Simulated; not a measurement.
# Se2Na2Pr2, r2SCAN0: a self-consistent calculation at fixed positions

Program: an electronic-structure code (development build), plane waves with its own PAW datasets. The cell is a known structure type with other elements put in, at an estimated volume. It was generated, and needn't be a real material.

## Input

Lengths are in Å, energies in eV and positions fractional. Keys for the starting density, mixing and convergence are left out.

```yaml
crystal:
  lattice:
    - [4.544617, 0.0, 0.0]
    - [0.0, 4.544617, 0.0]
    - [0.0, 0.0, 7.559583]
  atoms:
    - { symbol: Se, position: [0.25, 0.25, 0.723] }
    - { symbol: Se, position: [0.75, 0.75, 0.277] }
    - { symbol: Na, position: [0.25, 0.25, 0.151] }
    - { symbol: Na, position: [0.75, 0.75, 0.849] }
    - { symbol: Pr, position: [0.75, 0.25, 0.5], spin: 2.0 }
    - { symbol: Pr, position: [0.25, 0.75, 0.5], spin: 2.0 }
kpoints:
  mp_grid: { grid: [4, 4, 3], shift: [0, 0, 0] }
magnetization:
  spin_polarized: true
scf:
  occupations: { method: fermi_dirac }
hamiltonian:
  pseudopotentials: { kind: paw }
  xc: r2scan0
basis:
  ecutwfc: 500
```

## Result

- Free energy: -27832.1050 eV per cell, -4638.6842 eV per atom (its zero depends on the PAW datasets)
- Energy extrapolated to zero smearing: -27832.0914 eV per cell
- Valence electrons: 76
- k-points at the start of the run: 12
- Spin: collinear
- Total spin moment of the cell: about 6.4 μB

Electrons near each atom are the smooth valence density's integral over a sphere (radii in Å: Se 1.40, Na 1.40, Pr 1.40). The spheres may overlap, only waves up to 11 Å⁻¹ are summed, and the values aren't ionic charges. The spin moments are the program's own, from other spheres that don't overlap.

| Atom | Electrons | Spin moment, μB |
|---|---|---|
| Se 1 | 15.26 | 0.03 |
| Se 2 | 15.26 | 0.03 |
| Na 3 | 8.25 | 0.05 |
| Na 4 | 8.25 | 0.05 |
| Pr 5 | 10.69 | 2.39 |
| Pr 6 | 10.69 | 2.39 |

Long-wave Fourier components of the smooth valence density, as its integral over the cell times exp(-iG·r), in electrons:

| h k l | d, Å | Re | Im |
|---|---|---|---|
| 0 0 1 | 7.560 | -17.7 | 0.00 |
| 0 1 1 | 3.895 | 13.0 | 0.00 |
| 0 1 -1 | 3.895 | -13.0 | 0.00 |
| 1 0 1 | 3.895 | 13.0 | 0.00 |
| 1 0 -1 | 3.895 | -13.0 | 0.00 |
| 0 0 2 | 3.780 | -13.3 | 0.00 |
| 1 1 0 | 3.213 | -24.4 | 0.00 |
| 1 -1 0 | 3.213 | 24.5 | 0.00 |
| 1 1 1 | 2.957 | -15.0 | 0.00 |
| 1 1 -1 | 2.957 | -15.0 | 0.00 |
| 1 -1 1 | 2.957 | 15.0 | 0.00 |
| 1 -1 -1 | 2.957 | 15.0 | 0.00 |
| 0 1 2 | 2.906 | -19.4 | 0.00 |
| 0 1 -2 | 2.906 | 19.4 | 0.00 |

This state isn't known to be the ground state. A hybrid can settle in a wrong state on a partly filled d or f shell, so these values are doubtful.
